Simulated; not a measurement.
# Co3HgAs4Se4, a composed functional: a self-consistent calculation at fixed positions

Program: an electronic-structure code (development build), plane waves with its own PAW datasets. The cell is a crystal's, with a point defect. It was generated, and needn't be a real material.

## Input

Lengths are in Å, energies in eV and positions fractional. Keys for the starting density, mixing and convergence are left out.

```yaml
crystal:
  lattice:
    - [6.028338, -0.026671, 0.086321]
    - [-0.026647, 5.672309, 0.197285]
    - [0.085935, 0.196578, 5.814333]
  atoms:
    - { symbol: Co, position: [0.997801, 0.247223, 0.003184] }
    - { symbol: Co, position: [0.009006, 0.74435, 0.500479] }
    - { symbol: Co, position: [0.494502, 0.251348, 0.502114] }
    - { symbol: Hg, position: [0.502362, 0.75159, 0.995999] }
    - { symbol: As, position: [0.381066, 0.625159, 0.381838] }
    - { symbol: As, position: [0.623415, 0.367803, 0.878362] }
    - { symbol: As, position: [0.12029, 0.641394, 0.878522] }
    - { symbol: As, position: [0.885143, 0.359233, 0.390541] }
    - { symbol: Se, position: [0.617216, 0.860889, 0.620605] }
    - { symbol: Se, position: [0.381271, 0.131596, 0.103897] }
    - { symbol: Se, position: [0.88358, 0.870242, 0.100364] }
    - { symbol: Se, position: [0.110945, 0.119898, 0.607041] }
kpoints:
  mp_grid: { grid: [3, 3, 3], shift: [0.0, 0.0, 0.0] }
magnetization:
  spin_polarized: false
scf:
  occupations: { method: fermi_dirac, width: 0.0189 }
  lower_state_search: "off"
hamiltonian:
  pseudopotentials: { kind: paw }
  xc: { exchange: { rpw86: 0.28, slater: 0.72 }, correlation: vwn5 }
basis:
  ecutwfc: 420
```

## Result

- Free energy: -69918.1311 eV per cell, -5826.5109 eV per atom (its zero depends on the PAW datasets)
- Energy extrapolated to zero smearing: -69918.1268 eV per cell
- Valence electrons: 195
- k-points at the start of the run: 14
- Spin: not polarised

Electrons near each atom are the smooth valence density's integral over a sphere (radii in Å: Co 1.39, Hg 1.40, As 1.40, Se 1.40). The spheres may overlap, only waves up to 11 Å⁻¹ are summed, and the values aren't ionic charges.

| Atom | Electrons |
|---|---|
| Co 1 | 16.98 |
| Co 2 | 16.96 |
| Co 3 | 16.94 |
| Hg 4 | 19.35 |
| As 5 | 14.29 |
| As 6 | 14.32 |
| As 7 | 14.30 |
| As 8 | 14.23 |
| Se 9 | 15.33 |
| Se 10 | 15.34 |
| Se 11 | 15.34 |
| Se 12 | 15.26 |

Long-wave Fourier components of the smooth valence density, as its integral over the cell times exp(-iG·r), in electrons:

| h k l | d, Å | Re | Im |
|---|---|---|---|
| 1 0 0 | 6.026 | -0.87 | -0.74 |
| 0 0 1 | 5.802 | 2.19 | 2.93 |
| 0 1 0 | 5.662 | 3.50 | 2.36 |
| 1 0 1 | 4.243 | -3.47 | 1.14 |
| 0 1 1 | 4.199 | 0.05 | 2.68 |
| 1 -1 0 | 4.149 | 1.96 | 0.95 |
| 1 0 -1 | 4.119 | -0.14 | 2.73 |
| 1 1 0 | 4.105 | 1.45 | -1.31 |
| 0 1 -1 | 3.920 | 4.96 | 1.03 |
| 1 1 1 | 3.467 | -0.88 | -16.4 |
| 1 -1 -1 | 3.424 | -0.28 | 17.1 |
| 1 -1 1 | 3.328 | 1.57 | 16.1 |
| 1 1 -1 | 3.246 | -2.02 | -16.5 |
| 2 0 0 | 3.013 | 58.3 | -0.56 |

This state isn't known to be the ground state.
